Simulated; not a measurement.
# Si2Dy2Fe3, PBE: a self-consistent calculation at fixed positions

Program: an electronic-structure code (development build), plane waves with its own PAW datasets. The cell is a known structure type with other elements put in, then strained and with its atoms displaced. It was generated, and needn't be a real material.

## Input

Lengths are in Å, energies in eV and positions fractional. Keys for the starting density, mixing and convergence are left out.

```yaml
crystal:
  lattice:
    - [-0.004886, 3.887886, 0.000489]
    - [4.890222, -1.950096, -0.004348]
    - [1.219489, -0.002312, -6.213377]
  atoms:
    - { symbol: Si, position: [0.093649, 0.179641, 0.364248] }
    - { symbol: Si, position: [0.93503, 0.842316, 0.65227] }
    - { symbol: Dy, position: [0.638334, 0.249132, 0.683166] }
    - { symbol: Dy, position: [0.359735, 0.776793, 0.291926] }
    - { symbol: Fe, position: [0.977451, 0.984781, 0.00907] }
    - { symbol: Fe, position: [0.337076, 0.621847, 0.853] }
    - { symbol: Fe, position: [0.687581, 0.375387, 0.129499] }
kpoints:
  mp_grid: { grid: [5, 4, 3], shift: [0.5, 0.0, 0.0] }
magnetization:
  spin_polarized: false
scf:
  occupations: { method: fermi_dirac }
  lower_state_search: "off"
hamiltonian:
  pseudopotentials: { kind: paw }
  xc: pbe
basis:
  ecutwfc: 420
```

## Result

- Free energy: -35916.7607 eV per cell, -5130.9658 eV per atom (its zero depends on the PAW datasets)
- Energy extrapolated to zero smearing: -35915.9497 eV per cell
- Valence electrons: 96
- k-points at the start of the run: 31
- Spin: not polarised

Electrons near each atom are the smooth valence density's integral over a sphere (radii in Å: Si 1.40, Dy 1.40, Fe 1.40). The spheres may overlap, only waves up to 11 Å⁻¹ are summed, and the values aren't ionic charges.

| Atom | Electrons |
|---|---|
| Si 1 | 3.70 |
| Si 2 | 3.75 |
| Dy 3 | 18.05 |
| Dy 4 | 18.08 |
| Fe 5 | 15.58 |
| Fe 6 | 15.55 |
| Fe 7 | 15.51 |

Long-wave Fourier components of the smooth valence density, as its integral over the cell times exp(-iG·r), in electrons:

| h k l | d, Å | Re | Im |
|---|---|---|---|
| 0 0 1 | 6.212 | 18.1 | -0.52 |
| 0 1 0 | 4.795 | -0.76 | 0.76 |
| 0 1 1 | 4.210 | 10.7 | -0.74 |
| 1 -1 0 | 3.606 | -15.4 | -0.87 |
| 1 0 0 | 3.600 | -14.2 | 2.27 |
| 0 1 -1 | 3.484 | -11.4 | 6.10 |
| 1 -1 -1 | 3.223 | 15.0 | -0.72 |
| 1 0 1 | 3.217 | 5.23 | 0.02 |
| 0 0 2 | 3.106 | -12.8 | -4.85 |
| 1 -1 1 | 3.024 | 10.4 | 3.98 |
| 1 0 -1 | 3.021 | 12.5 | 3.55 |
| 0 1 2 | 2.873 | -17.1 | -3.26 |
| 1 -2 0 | 2.472 | 38.3 | -0.39 |
| 1 1 0 | 2.466 | 44.0 | -0.12 |

This state isn't known to be the ground state.
